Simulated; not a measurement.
# Y2Au2Ge2, r2SCAN: a self-consistent calculation at fixed positions

Program: an electronic-structure code (development build), plane waves with its own PAW datasets. The cell is a known structure type with other elements put in, then strained and with its atoms displaced. It was generated, and needn't be a real material.

## Input

Lengths are in Å, energies in eV and positions fractional. Keys for the starting density, mixing and convergence are left out.

```yaml
crystal:
  lattice:
    - [4.119548, -0.064146, -0.020474]
    - [-2.115326, 3.788633, 0.003345]
    - [-0.037444, -0.014554, 7.787917]
  atoms:
    - { symbol: "Y", position: [0.020034, 0.002771, 0.011651] }
    - { symbol: "Y", position: [0.998443, 0.997785, 0.515364] }
    - { symbol: Au, position: [0.336953, 0.698078, 0.259051] }
    - { symbol: Au, position: [0.659207, 0.307219, 0.750759] }
    - { symbol: Ge, position: [0.336694, 0.673124, 0.775546] }
    - { symbol: Ge, position: [0.665145, 0.327032, 0.275297] }
kpoints:
  mp_grid: { grid: [5, 5, 3], shift: [0.5, 0.5, 0.0] }
magnetization:
  spin_polarized: false
scf:
  occupations: { method: fermi_dirac }
  lower_state_search: "off"
hamiltonian:
  pseudopotentials: { kind: paw }
  xc: r2scan
basis:
  ecutwfc: 500
```

## Result

- Free energy: -42657.2442 eV per cell, -7109.5407 eV per atom (its zero depends on the PAW datasets)
- Energy extrapolated to zero smearing: -42657.2097 eV per cell
- Valence electrons: 88
- k-points at the start of the run: 38
- Spin: not polarised

Electrons near each atom are the smooth valence density's integral over a sphere (radii in Å: Y 1.40, Au 1.40, Ge 1.40). The spheres may overlap, only waves up to 11 Å⁻¹ are summed, and the values aren't ionic charges.

| Atom | Electrons |
|---|---|
| Y 1 | 8.84 |
| Y 2 | 8.86 |
| Au 3 | 18.21 |
| Au 4 | 18.21 |
| Ge 5 | 13.41 |
| Ge 6 | 13.42 |

Long-wave Fourier components of the smooth valence density, as the integral over the cell of the density times exp(-iG·r), in electrons:

| h k l | d, Å | Re | Im |
|---|---|---|---|
| 0 0 1 | 7.788 | -0.88 | 0.25 |
| 0 0 2 | 3.894 | -35.8 | 6.40 |
| 0 1 0 | 3.755 | -6.42 | 0.14 |
| 1 -1 0 | 3.658 | -15.5 | -1.15 |
| 1 0 0 | 3.566 | -12.8 | -0.84 |
| 0 1 -1 | 3.388 | -5.95 | 2.29 |
| 0 1 1 | 3.377 | 6.34 | 1.76 |
| 1 -1 -1 | 3.320 | -2.15 | 0.83 |
| 1 -1 1 | 3.302 | 2.93 | 2.41 |
| 1 0 -1 | 3.255 | 4.33 | -2.69 |
| 1 0 1 | 3.229 | -3.73 | -3.14 |
| 0 1 -2 | 2.708 | 25.2 | 4.58 |
| 0 1 2 | 2.698 | 22.9 | -4.69 |
| 1 -1 -2 | 2.675 | 31.7 | 5.21 |

This state isn't known to be the ground state.
